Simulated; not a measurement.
# Pr2Ti2S2O5, a composed functional +U: a self-consistent calculation at fixed positions

Program: an electronic-structure code (development build), plane waves with its own PAW datasets. The cell is disordered. It was generated, and needn't be a real material.

## Input

Lengths are in Å, energies in eV and positions fractional. Keys for the starting density, mixing and convergence are left out.

```yaml
crystal:
  lattice:
    - [5.375752, -0.124021, -0.463534]
    - [-0.344873, 5.806834, 0.057065]
    - [-0.049393, -0.305428, 6.156898]
  atoms:
    - { symbol: Pr, position: [0.310033, 0.254033, 0.919907] }
    - { symbol: Pr, position: [0.109625, 0.769405, 0.582194] }
    - { symbol: Ti, position: [0.742192, 0.657188, 0.94878] }
    - { symbol: Ti, position: [0.570316, 0.451929, 0.49512] }
    - { symbol: S, position: [0.989602, 0.989108, 0.183296] }
    - { symbol: S, position: [0.101726, 0.344632, 0.328642] }
    - { symbol: O, position: [0.320898, 0.718119, 0.975331] }
    - { symbol: O, position: [0.120891, 0.646256, 0.171627] }
    - { symbol: O, position: [0.444454, 0.744927, 0.256786] }
    - { symbol: O, position: [0.610116, 0.989837, 0.150264] }
    - { symbol: O, position: [0.940781, 0.276096, 0.607683] }
kpoints:
  mp_grid: { grid: [4, 3, 3], shift: [0.5, 0.0, 0.0] }
magnetization:
  spin_polarized: false
scf:
  occupations: { method: fermi_dirac }
hamiltonian:
  pseudopotentials: { kind: paw }
  xc:
    exchange: { pbe: { weight: 1.0, kappa: 0.512, mu: 0.2504 } }
    correlation: pbe
  hubbard:
    projectors: all-electron-ortho-atomic
    sites: [{ species: Pr, l: f, u_eff: 7.18 }]
basis:
  ecutwfc: 420
```

## Result

- Free energy: -23543.0618 eV per cell, -2140.2783 eV per atom (its zero depends on the PAW datasets)
- Energy extrapolated to zero smearing: -23542.8757 eV per cell
- Valence electrons: 92
- k-points at the start of the run: 18
- Spin: not polarised

Electrons near each atom are the smooth valence density's integral over a sphere (radii in Å: Pr 1.40, Ti 1.40, S 1.32, O 0.95). The spheres may overlap, only waves up to 11 Å⁻¹ are summed, and the values aren't ionic charges.

| Atom | Electrons |
|---|---|
| Pr 1 | 10.33 |
| Pr 2 | 10.36 |
| Ti 3 | 10.63 |
| Ti 4 | 10.59 |
| S 5 | 5.44 |
| S 6 | 5.48 |
| O 7 | 5.51 |
| O 8 | 5.55 |
| O 9 | 5.43 |
| O 10 | 5.44 |
| O 11 | 5.49 |

Eigenvalues of the Hubbard occupation matrices (for one spin):

- Pr 1 4f: 0.00 0.00 0.01 0.01 0.01 0.01 1.00
- Pr 2 4f: 0.00 0.00 0.00 0.01 0.01 0.01 0.99

Long-wave Fourier components of the smooth valence density, as its integral over the cell times exp(-iG·r), in electrons:

| h k l | d, Å | Re | Im |
|---|---|---|---|
| 0 0 1 | 6.131 | 5.95 | -6.40 |
| 0 1 0 | 5.791 | -12.3 | 12.0 |
| 1 0 0 | 5.354 | -0.08 | -8.18 |
| 0 1 -1 | 4.313 | 0.63 | 12.8 |
| 1 0 -1 | 4.240 | -5.40 | -4.81 |
| 0 1 1 | 4.114 | 12.8 | 3.51 |
| 1 -1 0 | 4.113 | 4.50 | -0.93 |
| 1 0 1 | 3.853 | -7.36 | 0.96 |
| 1 1 0 | 3.771 | 4.55 | -1.81 |
| 1 -1 -1 | 3.482 | -6.58 | -2.77 |
| 1 1 -1 | 3.364 | -21.4 | 2.72 |
| 1 -1 1 | 3.354 | 14.9 | 10.1 |
| 1 1 1 | 3.080 | -14.6 | 1.61 |
| 0 0 2 | 3.066 | 12.9 | -5.47 |

This state isn't known to be the ground state.
